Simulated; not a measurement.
# Ba2F2Zn2Sb2, PBE: a self-consistent calculation at fixed positions

Program: an electronic-structure code (development build), plane waves with its own PAW datasets. The cell matches entry 7203813 of the Crystallography Open Database, at 1.040 times its volume per atom.

## Input

Lengths are in Å, energies in eV and positions fractional. Keys for the starting density, mixing and convergence are left out.

```yaml
crystal:
  lattice:
    - [4.49694, 0.0, 0.0]
    - [0.0, 4.49694, 0.0]
    - [0.0, 0.0, 9.907999]
  atoms:
    - { symbol: Ba, position: [0.75, 0.75, 0.35079] }
    - { symbol: Ba, position: [0.25, 0.25, 0.64921] }
    - { symbol: F, position: [0.25, 0.75, 0.5] }
    - { symbol: F, position: [0.75, 0.25, 0.5] }
    - { symbol: Zn, position: [0.25, 0.75, 0.0] }
    - { symbol: Zn, position: [0.75, 0.25, 0.0] }
    - { symbol: Sb, position: [0.25, 0.25, 0.16604] }
    - { symbol: Sb, position: [0.75, 0.75, 0.83396] }
kpoints:
  mp_grid: { grid: [4, 4, 2], shift: [0.0, 0.0, 0.0] }
magnetization:
  spin_polarized: false
scf:
  occupations: { method: methfessel_paxton, width: 0.0163 }
  lower_state_search: "off"
hamiltonian:
  pseudopotentials: { kind: paw }
  xc: pbe
basis:
  ecutwfc: 420
```

## Result

- Free energy: -33131.6746 eV per cell, -4141.4593 eV per atom (its zero depends on the PAW datasets)
- Energy extrapolated to zero smearing: -33131.6745 eV per cell
- Valence electrons: 88
- k-points at the start of the run: 12
- Spin: not polarised

Electrons near each atom are the smooth valence density's integral over a sphere (radii in Å: Ba 1.40, F 0.96, Zn 1.40, Sb 1.40). The spheres may overlap, only waves up to 11 Å⁻¹ are summed, and the values aren't ionic charges.

| Atom | Electrons |
|---|---|
| Ba 1 | 7.35 |
| Ba 2 | 7.35 |
| F 3 | 6.69 |
| F 4 | 6.69 |
| Zn 5 | 11.13 |
| Zn 6 | 11.13 |
| Sb 7 | 13.19 |
| Sb 8 | 13.19 |

Long-wave Fourier components of the smooth valence density, as its integral over the cell times exp(-iG·r), in electrons:

| h k l | d, Å | Re | Im |
|---|---|---|---|
| 0 0 1 | 9.908 | 13.1 | 0.00 |
| 0 0 2 | 4.954 | 17.8 | 0.00 |
| 0 1 1 | 4.095 | -10.6 | 0.00 |
| 0 1 -1 | 4.095 | 10.6 | 0.00 |
| 1 0 1 | 4.095 | -10.6 | 0.00 |
| 1 0 -1 | 4.095 | 10.6 | 0.00 |
| 0 1 2 | 3.330 | -24.6 | 0.00 |
| 0 1 -2 | 3.330 | 24.6 | 0.00 |
| 1 0 2 | 3.330 | -24.6 | 0.00 |
| 1 0 -2 | 3.330 | 24.6 | 0.00 |
| 0 0 3 | 3.303 | -5.46 | 0.00 |
| 1 1 0 | 3.180 | 2.53 | 0.00 |
| 1 -1 0 | 3.180 | -2.53 | 0.00 |
| 1 1 1 | 3.028 | 0.93 | 0.00 |

This state isn't known to be the ground state.
